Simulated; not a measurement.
# Ni2Ti2O6, PBE +U: a self-consistent calculation at fixed positions

Program: an electronic-structure code (development build), plane waves with its own PAW datasets. The cell is a known structure type with other elements put in, at an estimated volume. It was generated, and needn't be a real material.

## Input

Lengths are in Å, energies in eV and positions fractional. Keys for the starting density, mixing and convergence are left out.

```yaml
crystal:
  lattice:
    - [5.0285598, 0.0, 0.0]
    - [-2.5142804, 4.354864, 0.0]
    - [-2.5142804, 1.45162133, 4.64206824]
  atoms:
    - { symbol: Ni, position: [0.35542, 0.64458, 0.06626] }
    - { symbol: Ni, position: [0.64458, 0.35542, 0.93374] }
    - { symbol: Ti, position: [0.14645, 0.85355, 0.43935] }
    - { symbol: Ti, position: [0.85355, 0.14645, 0.56065] }
    - { symbol: O, position: [0.5623, 0.7786, 0.73455] }
    - { symbol: O, position: [0.2214, 0.04915, 0.73455] }
    - { symbol: O, position: [0.95085, 0.4377, 0.73455] }
    - { symbol: O, position: [0.4377, 0.2214, 0.26545] }
    - { symbol: O, position: [0.7786, 0.95085, 0.26545] }
    - { symbol: O, position: [0.04915, 0.5623, 0.26545] }
kpoints:
  mp_grid: { grid: [4, 4, 4], shift: [0.0, 0.0, 0.5] }
magnetization:
  spin_polarized: true
scf:
  occupations: { method: cold, width: 0.0268 }
hamiltonian:
  pseudopotentials: { kind: paw }
  xc: pbe
  hubbard:
    projectors: all-electron-ortho-atomic
    sites:
      - { species: Ni, l: d, u_eff: 2.63 }
      - { species: Ti, l: d, u_eff: 6.87 }
basis:
  ecutwfc: 420
```

## Result

- Free energy: -20076.5695 eV per cell, -2007.6570 eV per atom (its zero depends on the PAW datasets)
- Energy extrapolated to zero smearing: -20076.5695 eV per cell
- Valence electrons: 96
- k-points at the start of the run: 32 (the crystal's symmetry wasn't imposed)
- Spin: collinear
- Total spin moment of the cell: about 4.0 μB

Electrons near each atom are the smooth valence density's integral over a sphere (radii in Å: Ni 1.38, Ti 1.40, O 0.95). The spheres may overlap, only waves up to 11 Å⁻¹ are summed, and the values aren't ionic charges. The spin moments are the program's own, from other spheres that don't overlap.

| Atom | Electrons | Spin moment, μB |
|---|---|---|
| Ni 1 | 17.46 | 1.62 |
| Ni 2 | 17.46 | 1.62 |
| Ti 3 | 12.11 | 0.05 |
| Ti 4 | 12.11 | 0.05 |
| O 5 | 5.80 | 0.07 |
| O 6 | 5.80 | 0.07 |
| O 7 | 5.80 | 0.07 |
| O 8 | 5.80 | 0.07 |
| O 9 | 5.80 | 0.07 |
| O 10 | 5.80 | 0.07 |

Long-wave Fourier components of the smooth valence density, as its integral over the cell times exp(-iG·r), in electrons:

| h k l | d, Å | Re | Im |
|---|---|---|---|
| 0 0 1 | 4.642 | 8.37 | 0.00 |
| 0 1 0 | 4.156 | -5.95 | 0.00 |
| 1 -1 -1 | 4.156 | -5.95 | 0.00 |
| 1 0 0 | 4.156 | -5.95 | 0.00 |
| 0 1 1 | 3.692 | -14.6 | 0.00 |
| 1 -1 0 | 3.692 | -14.6 | 0.00 |
| 1 0 -1 | 3.692 | -14.6 | 0.00 |
| 0 1 -1 | 2.719 | -31.4 | 0.00 |
| 1 -1 -2 | 2.719 | -31.4 | 0.00 |
| 1 0 1 | 2.719 | -31.4 | 0.00 |
| 1 -2 -1 | 2.514 | 25.4 | 0.00 |
| 1 1 0 | 2.514 | 25.4 | 0.00 |
| 2 -1 -1 | 2.514 | 25.4 | 0.00 |
| 0 1 2 | 2.346 | 1.62 | 0.00 |

This state isn't known to be the ground state.
